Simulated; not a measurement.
# I6Cs2Pt, PBE: a self-consistent calculation at fixed positions

Program: an electronic-structure code (development build), plane waves with its own PAW datasets. The cell is strained, with displaced atoms. It was generated, and needn't be a real material.

## Input

Lengths are in Å, energies in eV and positions fractional. Keys for the starting density, mixing and convergence are left out.

```yaml
crystal:
  lattice:
    - [0.107543, 5.721272, 5.574613]
    - [5.665055, -0.035222, 5.717378]
    - [5.635655, 5.834637, -0.005822]
  atoms:
    - { symbol: I, position: [0.760558, 0.234206, 0.267343] }
    - { symbol: I, position: [0.22063, 0.707776, 0.242253] }
    - { symbol: I, position: [0.278585, 0.744967, 0.769296] }
    - { symbol: I, position: [0.733392, 0.270798, 0.736865] }
    - { symbol: I, position: [0.205178, 0.279383, 0.733726] }
    - { symbol: I, position: [0.789686, 0.798516, 0.185232] }
    - { symbol: Cs, position: [0.269345, 0.240015, 0.22507] }
    - { symbol: Cs, position: [0.726573, 0.749963, 0.777535] }
    - { symbol: Pt, position: [0.964993, 0.010714, 0.000845] }
kpoints:
  mp_grid: { grid: [3, 3, 3], shift: [0.0, 0.5, 0.0] }
magnetization:
  spin_polarized: false
scf:
  occupations: { method: fermi_dirac }
  lower_state_search: "off"
hamiltonian:
  pseudopotentials: { kind: paw }
  xc: pbe
basis:
  ecutwfc: 420
```

## Result

- Free energy: -68946.7779 eV per cell, -7660.7531 eV per atom (its zero depends on the PAW datasets)
- Energy extrapolated to zero smearing: -68946.7256 eV per cell
- Valence electrons: 138
- k-points at the start of the run: 14
- Spin: not polarised

Electrons near each atom are the smooth valence density's integral over a sphere (radii in Å: I 1.40, Cs 1.40, Pt 1.40). The spheres may overlap, only waves up to 11 Å⁻¹ are summed, and the values aren't ionic charges.

| Atom | Electrons |
|---|---|
| I 1 | 15.06 |
| I 2 | 15.05 |
| I 3 | 15.06 |
| I 4 | 15.04 |
| I 5 | 15.08 |
| I 6 | 15.49 |
| Cs 7 | 6.69 |
| Cs 8 | 6.69 |
| Pt 9 | 17.16 |

Long-wave Fourier components of the smooth valence density, as the integral over the cell of the density times exp(-iG·r), in electrons:

| h k l | d, Å | Re | Im |
|---|---|---|---|
| 0 1 0 | 6.636 | 13.3 | -1.90 |
| 0 0 1 | 6.587 | 22.3 | 1.06 |
| 1 1 1 | 6.584 | 29.4 | 3.71 |
| 1 0 0 | 6.417 | 21.0 | 3.90 |
| 1 0 1 | 5.794 | 29.8 | -1.92 |
| 1 1 0 | 5.646 | 31.9 | 12.2 |
| 0 1 1 | 5.595 | 30.8 | 4.03 |
| 0 1 -1 | 4.098 | 1.26 | 15.8 |
| 1 1 2 | 4.053 | -0.55 | 7.90 |
| 1 2 1 | 4.024 | -4.36 | 17.3 |
| 1 -1 0 | 3.996 | -3.59 | 12.6 |
| 2 1 1 | 3.992 | 0.63 | -12.6 |
| 1 0 -1 | 3.926 | -0.59 | 10.6 |
| 1 0 2 | 3.505 | 12.6 | 2.41 |

This state isn't known to be the ground state.
